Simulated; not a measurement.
# Sr8Se8O24, revPBE: a self-consistent calculation at fixed positions

Program: an electronic-structure code (development build), plane waves with its own PAW datasets. The cell is a slab in vacuum. It was generated, and needn't be a real material.

## Input

Lengths are in Å, energies in eV and positions fractional. Keys for the starting density, mixing and convergence are left out.

```yaml
crystal:
  lattice:
    - [5.45361, 0.0, 0.0]
    - [-0.028457, 4.440258, 0.0]
    - [0.0, 0.0, 40.15269772]
  atoms:
    - { symbol: Sr, position: [0.271518, 0.242081, 0.21558109] }
    - { symbol: Sr, position: [0.292036, 0.873627, 0.37516707] }
    - { symbol: Sr, position: [0.316606, 0.440002, 0.53202297] }
    - { symbol: Sr, position: [0.324752, 0.057188, 0.69168252] }
    - { symbol: Sr, position: [0.748202, 0.313746, 0.30903342] }
    - { symbol: Sr, position: [0.77504, 0.931433, 0.47098074] }
    - { symbol: Sr, position: [0.815676, 0.539353, 0.62827805] }
    - { symbol: Sr, position: [0.837976, 0.091109, 0.78718128] }
    - { symbol: Se, position: [0.277564, 0.785196, 0.28868661] }
    - { symbol: Se, position: [0.311413, 0.405421, 0.446559] }
    - { symbol: Se, position: [0.293513, 0.955328, 0.60650115] }
    - { symbol: Se, position: [0.320574, 0.571507, 0.76333283] }
    - { symbol: Se, position: [0.759173, 0.813254, 0.24030966] }
    - { symbol: Se, position: [0.777135, 0.385533, 0.39858488] }
    - { symbol: Se, position: [0.825072, 0.956703, 0.55360608] }
    - { symbol: Se, position: [0.820013, 0.587881, 0.7105499] }
    - { symbol: O, position: [0.25395, 0.42847, 0.28583452] }
    - { symbol: O, position: [0.29006, 0.01456, 0.4397235] }
    - { symbol: O, position: [0.307028, 0.602522, 0.59894523] }
    - { symbol: O, position: [0.36675, 0.232559, 0.753089] }
    - { symbol: O, position: [0.744603, 0.165154, 0.24484124] }
    - { symbol: O, position: [0.774575, 0.769473, 0.40564198] }
    - { symbol: O, position: [0.812055, 0.392627, 0.56402396] }
    - { symbol: O, position: [0.834177, 0.96524, 0.72445238] }
    - { symbol: O, position: [0.539159, 0.823389, 0.31348964] }
    - { symbol: O, position: [0.540355, 0.403233, 0.47617802] }
    - { symbol: O, position: [0.542565, 0.014989, 0.63443799] }
    - { symbol: O, position: [0.580468, 0.647894, 0.78830812] }
    - { symbol: O, position: [0.964381, 0.761246, 0.21218622] }
    - { symbol: O, position: [0.987672, 0.341152, 0.36489722] }
    - { symbol: O, position: [0.051591, 0.919184, 0.52934314] }
    - { symbol: O, position: [0.056131, 0.513099, 0.68738061] }
    - { symbol: O, position: [0.514083, 0.742859, 0.21169188] }
    - { symbol: O, position: [0.514439, 0.351486, 0.36947814] }
    - { symbol: O, position: [0.573397, 0.971849, 0.52820195] }
    - { symbol: O, position: [0.582826, 0.512204, 0.68660905] }
    - { symbol: O, position: [0.037055, 0.816909, 0.31326894] }
    - { symbol: O, position: [0.046249, 0.460926, 0.4730191] }
    - { symbol: O, position: [0.089643, 0.03826, 0.6303828] }
    - { symbol: O, position: [0.111599, 0.633221, 0.7879035] }
kpoints:
  mp_grid: { grid: [4, 4, 1], shift: [0.5, 0.5, 0.0] }
magnetization:
  spin_polarized: false
scf:
  occupations: { method: fermi_dirac }
  lower_state_search: "off"
hamiltonian:
  pseudopotentials: { kind: paw }
  xc: revpbe
efield:
  axis: 3
  dipole_correction: true
basis:
  ecutwfc: 420
```

## Result

- Free energy: -85835.8900 eV per cell, -2145.8972 eV per atom (its zero depends on the PAW datasets)
- Energy extrapolated to zero smearing: -85835.8889 eV per cell
- Valence electrons: 352
- k-points at the start of the run: 8
- Spin: not polarised

Electrons near each atom are the smooth valence density's integral over a sphere (radii in Å: Sr 1.40, Se 1.40, O 0.95). The spheres may overlap, only waves up to 11 Å⁻¹ are summed, and the values aren't ionic charges.

| Atom | Electrons |
|---|---|
| Sr 1 | 7.94 |
| Sr 2 | 8.00 |
| Sr 3 | 8.00 |
| Sr 4 | 8.02 |
| Sr 5 | 8.03 |
| Sr 6 | 8.02 |
| Sr 7 | 7.99 |
| Sr 8 | 7.99 |
| Se 9 | 17.40 |
| Se 10 | 16.29 |
| Se 11 | 17.94 |
| Se 12 | 17.91 |
| Se 13 | 17.53 |
| Se 14 | 16.12 |
| Se 15 | 16.71 |
| Se 16 | 17.21 |
| O 17 | 5.89 |
| O 18 | 5.69 |
| O 19 | 5.88 |
| O 20 | 5.91 |
| O 21 | 5.92 |
| O 22 | 5.71 |
| O 23 | 5.57 |
| O 24 | 5.69 |
| O 25 | 5.76 |
| O 26 | 5.77 |
| O 27 | 5.73 |
| O 28 | 5.72 |
| O 29 | 5.86 |
| O 30 | 5.66 |
| O 31 | 5.91 |
| O 32 | 5.87 |
| O 33 | 5.70 |
| O 34 | 5.66 |
| O 35 | 5.78 |
| O 36 | 5.85 |
| O 37 | 5.83 |
| O 38 | 5.66 |
| O 39 | 6.04 |
| O 40 | 5.99 |

Long-wave Fourier components of the smooth valence density, as its integral over the cell times exp(-iG·r), in electrons:

| h k l | d, Å | Re | Im |
|---|---|---|---|
| 0 0 1 | 40.153 | -163 | 1.29 |
| 0 0 2 | 20.076 | -68.7 | 0.10 |
| 0 0 3 | 13.384 | 21.1 | 0.10 |
| 0 0 4 | 10.038 | 54.4 | -0.91 |
| 0 0 5 | 8.030 | 20.9 | -2.26 |
| 0 0 6 | 6.692 | -50.1 | 4.44 |
| 0 0 7 | 5.736 | -3.50 | -0.83 |
| 1 0 0 | 5.454 | -5.96 | 2.59 |
| 1 0 1 | 5.404 | 8.01 | 3.50 |
| 1 0 -1 | 5.404 | -5.20 | -4.29 |
| 1 0 2 | 5.263 | 3.63 | -6.89 |
| 1 0 -2 | 5.263 | 2.19 | 4.89 |
| 1 0 3 | 5.050 | -0.05 | 2.71 |
| 1 0 -3 | 5.050 | 2.36 | -7.45 |

This state isn't known to be the ground state.
